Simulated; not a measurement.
# Sr2W2Pb2, a composed functional: a self-consistent calculation at fixed positions

Program: an electronic-structure code (development build), plane waves with its own PAW datasets. The cell is a known structure type with other elements put in, at an estimated volume. It was generated, and needn't be a real material.

## Input

Lengths are in Å, energies in eV and positions fractional. Keys for the starting density, mixing and convergence are left out.

```yaml
crystal:
  lattice:
    - [4.3172512, 0.0, 0.0]
    - [0.0, 4.3172512, 0.0]
    - [0.0, 0.0, 8.34609299]
  atoms:
    - { symbol: Sr, position: [0.0, 0.5, 0.2] }
    - { symbol: Sr, position: [0.5, 0.0, 0.8] }
    - { symbol: W, position: [0.0, 0.0, 0.0] }
    - { symbol: W, position: [0.5, 0.5, 0.0] }
    - { symbol: Pb, position: [0.0, 0.5, 0.7] }
    - { symbol: Pb, position: [0.5, 0.0, 0.3] }
kpoints:
  mp_grid: { grid: [4, 4, 2], shift: [0.0, 0.0, 0.5] }
magnetization:
  spin_polarized: false
scf:
  occupations: { method: fermi_dirac }
  lower_state_search: "off"
hamiltonian:
  pseudopotentials: { kind: paw }
  xc: { exchange: r2scan, correlation: pbe }
basis:
  ecutwfc: 500
```

## Result

- Free energy: -51728.1147 eV per cell, -8621.3524 eV per atom (its zero depends on the PAW datasets)
- Energy extrapolated to zero smearing: -51728.0496 eV per cell
- Valence electrons: 76
- k-points at the start of the run: 6
- Spin: not polarised

Electrons near each atom are the smooth valence density's integral over a sphere (radii in Å: Sr 1.40, W 1.40, Pb 1.40). The spheres may overlap, only waves up to 11 Å⁻¹ are summed, and the values aren't ionic charges.

| Atom | Electrons |
|---|---|
| Sr 1 | 8.56 |
| Sr 2 | 8.56 |
| W 3 | 12.47 |
| W 4 | 12.47 |
| Pb 5 | 12.07 |
| Pb 6 | 12.07 |

Long-wave Fourier components of the smooth valence density, as its integral over the cell times exp(-iG·r), in electrons:

| h k l | d, Å | Re | Im |
|---|---|---|---|
| 0 0 1 | 8.346 | 23.2 | 0.00 |
| 0 0 2 | 4.173 | -6.56 | 0.00 |
| 0 1 1 | 3.835 | 0.00 | -6.38 |
| 0 1 -1 | 3.835 | 0.00 | 6.38 |
| 1 0 1 | 3.835 | 0.00 | 6.38 |
| 1 0 -1 | 3.835 | 0.00 | -6.38 |
| 1 1 0 | 3.053 | -9.66 | 0.00 |
| 1 -1 0 | 3.053 | -9.66 | 0.00 |
| 0 1 2 | 3.001 | 0.00 | 14.3 |
| 0 1 -2 | 3.001 | 0.00 | -14.3 |
| 1 0 2 | 3.001 | 0.00 | -14.3 |
| 1 0 -2 | 3.001 | 0.00 | 14.3 |
| 1 1 1 | 2.867 | 15.6 | 0.00 |
| 1 1 -1 | 2.867 | 15.6 | 0.00 |

This state isn't known to be the ground state.
